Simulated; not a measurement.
# Cl5Bi2Dy, a composed functional: a self-consistent calculation at fixed positions

Program: an electronic-structure code (development build), plane waves with its own PAW datasets. The cell is a known structure type with other elements put in, then strained and with its atoms displaced. It was generated, and needn't be a real material.

## Input

Lengths are in Å, energies in eV and positions fractional. Keys for the starting density, mixing and convergence are left out.

```yaml
crystal:
  lattice:
    - [4.294839, -0.058356, 0.043546]
    - [-0.058356, 4.287703, -0.022085]
    - [0.100444, -0.050942, 9.694713]
  atoms:
    - { symbol: Cl, position: [0.487391, 0.983243, 0.847415] }
    - { symbol: Cl, position: [0.938574, 0.491091, 0.848032] }
    - { symbol: Cl, position: [0.50288, 0.988409, 0.140663] }
    - { symbol: Cl, position: [0.000815, 0.471788, 0.155453] }
    - { symbol: Cl, position: [0.988011, 0.022617, 0.487705] }
    - { symbol: Bi, position: [0.515074, 0.522321, 0.728099] }
    - { symbol: Bi, position: [0.497682, 0.497455, 0.283735] }
    - { symbol: Dy, position: [0.006595, 0.992568, 0.985574] }
kpoints:
  mp_grid: { grid: [4, 4, 2], shift: [0.0, 0.0, 0.5] }
magnetization:
  spin_polarized: false
scf:
  occupations: { method: fermi_dirac, width: 0.0557 }
  lower_state_search: standard
hamiltonian:
  pseudopotentials: { kind: paw }
  xc: { exchange: r2scan, correlation: pbe }
basis:
  ecutwfc: 500
```

## Result

- Free energy: -40849.4718 eV per cell, -5106.1840 eV per atom (its zero depends on the PAW datasets)
- Energy extrapolated to zero smearing: -40849.3791 eV per cell
- Valence electrons: 85
- k-points at the start of the run: 16
- Spin: not polarised

Electrons near each atom are the smooth valence density's integral over a sphere (radii in Å: Cl 1.28, Bi 1.40, Dy 1.40). The spheres may overlap, only waves up to 11 Å⁻¹ are summed, and the values aren't ionic charges.

| Atom | Electrons |
|---|---|
| Cl 1 | 6.69 |
| Cl 2 | 6.72 |
| Cl 3 | 6.52 |
| Cl 4 | 6.53 |
| Cl 5 | 6.16 |
| Bi 6 | 13.20 |
| Bi 7 | 12.84 |
| Dy 8 | 18.28 |

Long-wave Fourier components of the smooth valence density, as its integral over the cell times exp(-iG·r), in electrons:

| h k l | d, Å | Re | Im |
|---|---|---|---|
| 0 0 1 | 9.693 | 22.6 | 1.59 |
| 0 0 2 | 4.846 | -5.95 | 5.18 |
| 1 0 0 | 4.293 | -0.90 | 2.10 |
| 0 1 0 | 4.286 | -0.43 | 1.04 |
| 1 0 1 | 3.955 | 10.9 | 0.03 |
| 0 1 -1 | 3.935 | 16.1 | -0.02 |
| 0 1 1 | 3.906 | 11.6 | 2.11 |
| 1 0 -1 | 3.896 | 14.9 | -0.60 |
| 1 0 2 | 3.246 | 31.8 | 0.55 |
| 0 0 3 | 3.231 | 2.74 | 1.24 |
| 0 1 -2 | 3.227 | 33.5 | -2.36 |
| 0 1 2 | 3.195 | 32.9 | 0.80 |
| 1 0 -2 | 3.182 | 32.5 | -3.04 |
| 1 -1 0 | 3.075 | 18.6 | -0.04 |

This state isn't known to be the ground state.
